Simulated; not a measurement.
# Ir4Si2, LDA: a self-consistent calculation at fixed positions

Program: an electronic-structure code (development build), plane waves with its own PAW datasets. The cell is a known structure type with other elements put in, at an estimated volume. It was generated, and needn't be a real material.

## Input

Lengths are in Å, energies in eV and positions fractional. Keys for the starting density, mixing and convergence are left out.

```yaml
crystal:
  lattice:
    - [-2.911545, 2.911545, 2.449746]
    - [2.911545, -2.911545, 2.449746]
    - [2.911545, 2.911545, -2.449746]
  atoms:
    - { symbol: Ir, position: [0.417, 0.417, 0.334] }
    - { symbol: Ir, position: [0.583, 0.917, 0.0] }
    - { symbol: Ir, position: [0.083, 0.083, 0.666] }
    - { symbol: Ir, position: [0.917, 0.583, 0.0] }
    - { symbol: Si, position: [0.0, 0.5, 0.5] }
    - { symbol: Si, position: [0.5, 0.0, 0.5] }
kpoints:
  mp_grid: { grid: [5, 5, 5], shift: [0.0, 0.0, 0.0] }
magnetization:
  spin_polarized: false
scf:
  occupations: { method: tetrahedron }
  lower_state_search: "off"
hamiltonian:
  pseudopotentials: { kind: paw }
  xc: lda
basis:
  ecutwfc: 420
```

## Result

- Free energy: -47871.8847 eV per cell, -7978.6475 eV per atom (its zero depends on the PAW datasets)
- Valence electrons: 76
- k-points at the start of the run: 18
- Spin: not polarised

Electrons near each atom are the smooth valence density's integral over a sphere (radii in Å: Ir 1.40, Si 1.40). The spheres may overlap, only waves up to 11 Å⁻¹ are summed, and the values aren't ionic charges.

| Atom | Electrons |
|---|---|
| Ir 1 | 16.13 |
| Ir 2 | 16.13 |
| Ir 3 | 16.13 |
| Ir 4 | 16.13 |
| Si 5 | 4.37 |
| Si 6 | 4.37 |

Long-wave Fourier components of the smooth valence density, as the integral over the cell of the density times exp(-iG·r), in electrons:

| h k l | d, Å | Re | Im |
|---|---|---|---|
| 0 0 1 | 4.117 | 8.49 | 0.00 |
| 1 -1 0 | 4.117 | 8.49 | 0.00 |
| 1 -1 1 | 2.912 | -17.6 | 0.00 |
| 1 -1 -1 | 2.912 | -17.6 | 0.00 |
| 1 1 -1 | 2.450 | -30.6 | 0.00 |
| 0 1 1 | 2.300 | 0.00 | 21.5 |
| 0 1 -2 | 2.300 | 0.00 | 21.5 |
| 1 0 1 | 2.300 | 0.00 | 21.5 |
| 1 0 -2 | 2.300 | 0.00 | 21.5 |
| 1 -2 0 | 2.300 | 0.00 | 21.5 |
| 1 -2 1 | 2.300 | 0.00 | 21.5 |
| 2 -1 0 | 2.300 | 0.00 | -21.5 |
| 2 -1 -1 | 2.300 | 0.00 | -21.5 |
| 0 2 -1 | 2.105 | -6.38 | 0.00 |

This state isn't known to be the ground state.
